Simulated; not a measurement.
# Zn2Br4, a composed functional: a self-consistent calculation at fixed positions

Program: an electronic-structure code (development build), plane waves with its own PAW datasets. The cell is a known structure type with other elements put in, at an estimated volume, with no exact symmetry. It was generated, and needn't be a real material.

## Input

Lengths are in Å, energies in eV and positions fractional. Keys for the starting density, mixing and convergence are left out.

```yaml
crystal:
  lattice:
    - [5.77485756, 3.39214537, -0.03596905]
    - [-1.95253099, 3.43991305, 0.0758303]
    - [-0.07524112, -2.1972552, 5.96572321]
  atoms:
    - { symbol: Zn, position: [0.993345, 0.018952, 0.023315] }
    - { symbol: Zn, position: [0.472975, 0.564397, 0.003883] }
    - { symbol: Br, position: [0.133102, 0.390739, 0.767099] }
    - { symbol: Br, position: [0.611334, 0.854592, 0.774571] }
    - { symbol: Br, position: [0.403647, 0.145011, 0.269374] }
    - { symbol: Br, position: [0.868098, 0.662044, 0.2405] }
kpoints:
  mp_grid: { grid: [3, 5, 3], shift: [0.5, 0.0, 0.0] }
magnetization:
  spin_polarized: false
scf:
  occupations: { method: gaussian, width: 0.0109 }
  lower_state_search: "off"
hamiltonian:
  pseudopotentials: { kind: paw }
  xc: { exchange: { rpw86: 0.28, rpbe: 0.72 }, correlation: pbesol }
basis:
  ecutwfc: 420
```

## Result

- Free energy: -17893.9862 eV per cell, -2982.3310 eV per atom (its zero depends on the PAW datasets)
- Energy extrapolated to zero smearing: -17893.9862 eV per cell
- Valence electrons: 52
- k-points at the start of the run: 23
- Spin: not polarised

Electrons near each atom are the smooth valence density's integral over a sphere (radii in Å: Zn 1.40, Br 1.40). The spheres may overlap, only waves up to 11 Å⁻¹ are summed, and the values aren't ionic charges.

| Atom | Electrons |
|---|---|
| Zn 1 | 10.90 |
| Zn 2 | 11.12 |
| Br 3 | 6.08 |
| Br 4 | 6.12 |
| Br 5 | 6.07 |
| Br 6 | 6.10 |

Long-wave Fourier components of the smooth valence density, as its integral over the cell times exp(-iG·r), in electrons:

| h k l | d, Å | Re | Im |
|---|---|---|---|
| 1 0 0 | 6.570 | -1.31 | -0.97 |
| 0 0 1 | 5.994 | 22.3 | -1.85 |
| 1 0 -1 | 4.929 | -0.88 | 0.37 |
| 1 0 1 | 4.054 | 1.56 | -1.59 |
| 0 1 0 | 3.799 | 0.39 | 3.50 |
| 0 1 -1 | 3.711 | 0.63 | 5.48 |
| 1 1 -1 | 3.349 | 14.8 | -1.30 |
| 1 -1 0 | 3.347 | 16.8 | 6.31 |
| 2 0 0 | 3.285 | 18.1 | 3.48 |
| 1 1 0 | 3.233 | 4.30 | -1.30 |
| 2 0 -1 | 3.149 | 4.12 | 4.68 |
| 1 -1 1 | 3.125 | 3.79 | 4.96 |
| 0 0 2 | 2.997 | 5.38 | -1.01 |
| 1 0 -2 | 2.951 | -0.24 | 1.77 |

This state isn't known to be the ground state.
